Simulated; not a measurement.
# Be2Fe2F6, r2SCAN: a self-consistent calculation at fixed positions

Program: an electronic-structure code (development build), plane waves with its own PAW datasets. The cell is a slab in vacuum. It was generated, and needn't be a real material.

## Input

Lengths are in Å, energies in eV and positions fractional. Keys for the starting density, mixing and convergence are left out.

```yaml
crystal:
  lattice:
    - [7.149418, 0.0, 0.0]
    - [0.027254, 2.933536, 0.0]
    - [0.0, 0.0, 20.98484417]
  atoms:
    - { symbol: Be, position: [0.738344, 0.952425, 0.48251439], spin: 0.0 }
    - { symbol: Be, position: [0.241935, 0.442647, 0.47425869], spin: 0.0 }
    - { symbol: Fe, position: [0.990018, 0.450779, 0.59055555], spin: 4.0 }
    - { symbol: Fe, position: [0.508294, 0.426612, 0.59494577], spin: -4.0 }
    - { symbol: F, position: [0.750196, 0.455537, 0.55586099], spin: 0.0 }
    - { symbol: F, position: [0.247391, 0.945794, 0.40505424], spin: 0.0 }
    - { symbol: F, position: [0.05567, 0.970781, 0.53676633], spin: 0.0 }
    - { symbol: F, position: [0.549144, 0.466473, 0.42779835], spin: 0.0 }
    - { symbol: F, position: [0.94021, 0.4504, 0.42544157], spin: 0.0 }
    - { symbol: F, position: [0.444791, 0.985629, 0.53575797], spin: 0.0 }
kpoints:
  mp_grid: { grid: [3, 6, 1], shift: [0.5, 0.0, 0.0] }
magnetization:
  spin_polarized: true
scf:
  occupations: { method: fermi_dirac, width: 0.0456 }
hamiltonian:
  pseudopotentials: { kind: paw }
  xc: r2scan
efield:
  axis: 3
  dipole_correction: true
basis:
  ecutwfc: 500
```

## Result

- Free energy: -14009.6558 eV per cell, -1400.9656 eV per atom (its zero depends on the PAW datasets)
- Energy extrapolated to zero smearing: -14009.6416 eV per cell
- Valence electrons: 78
- k-points at the start of the run: 10
- Spin: collinear
- Total spin moment of the cell: about 0.1 μB

Electrons near each atom are the smooth valence density's integral over a sphere (radii in Å: Be 1.31, Fe 1.40, F 0.96). The spheres may overlap, only waves up to 11 Å⁻¹ are summed, and the values aren't ionic charges. The spin moments are the program's own, from other spheres that don't overlap.

| Atom | Electrons | Spin moment, μB |
|---|---|---|
| Be 1 | 0.94 | 0.00 |
| Be 2 | 1.00 | 0.00 |
| Fe 3 | 15.78 | 2.98 |
| Fe 4 | 15.57 | -2.98 |
| F 5 | 6.82 | 0.01 |
| F 6 | 6.57 | 0.03 |
| F 7 | 6.79 | 0.09 |
| F 8 | 6.58 | 0.00 |
| F 9 | 6.56 | 0.02 |
| F 10 | 6.77 | -0.08 |

Long-wave Fourier components of the smooth valence density, as its integral over the cell times exp(-iG·r), in electrons:

| h k l | d, Å | Re | Im |
|---|---|---|---|
| 0 0 1 | 20.985 | -68.5 | 12.1 |
| 0 0 2 | 10.492 | 43.5 | -20.2 |
| 1 0 0 | 7.149 | -0.10 | 1.51 |
| 0 0 3 | 6.995 | -11.7 | 22.1 |
| 1 0 1 | 6.767 | -4.06 | -2.05 |
| 1 0 -1 | 6.767 | 3.91 | -1.25 |
| 1 0 2 | 5.908 | 6.90 | 2.26 |
| 1 0 -2 | 5.908 | -5.99 | 1.52 |
| 0 0 4 | 5.246 | -17.0 | -18.5 |
| 1 0 3 | 5.000 | -7.19 | -1.53 |
| 1 0 -3 | 5.000 | 5.77 | -2.03 |
| 1 0 4 | 4.230 | 4.75 | -0.31 |
| 1 0 -4 | 4.230 | -3.65 | 2.16 |
| 0 0 5 | 4.197 | 35.0 | 11.8 |

This state isn't known to be the ground state.
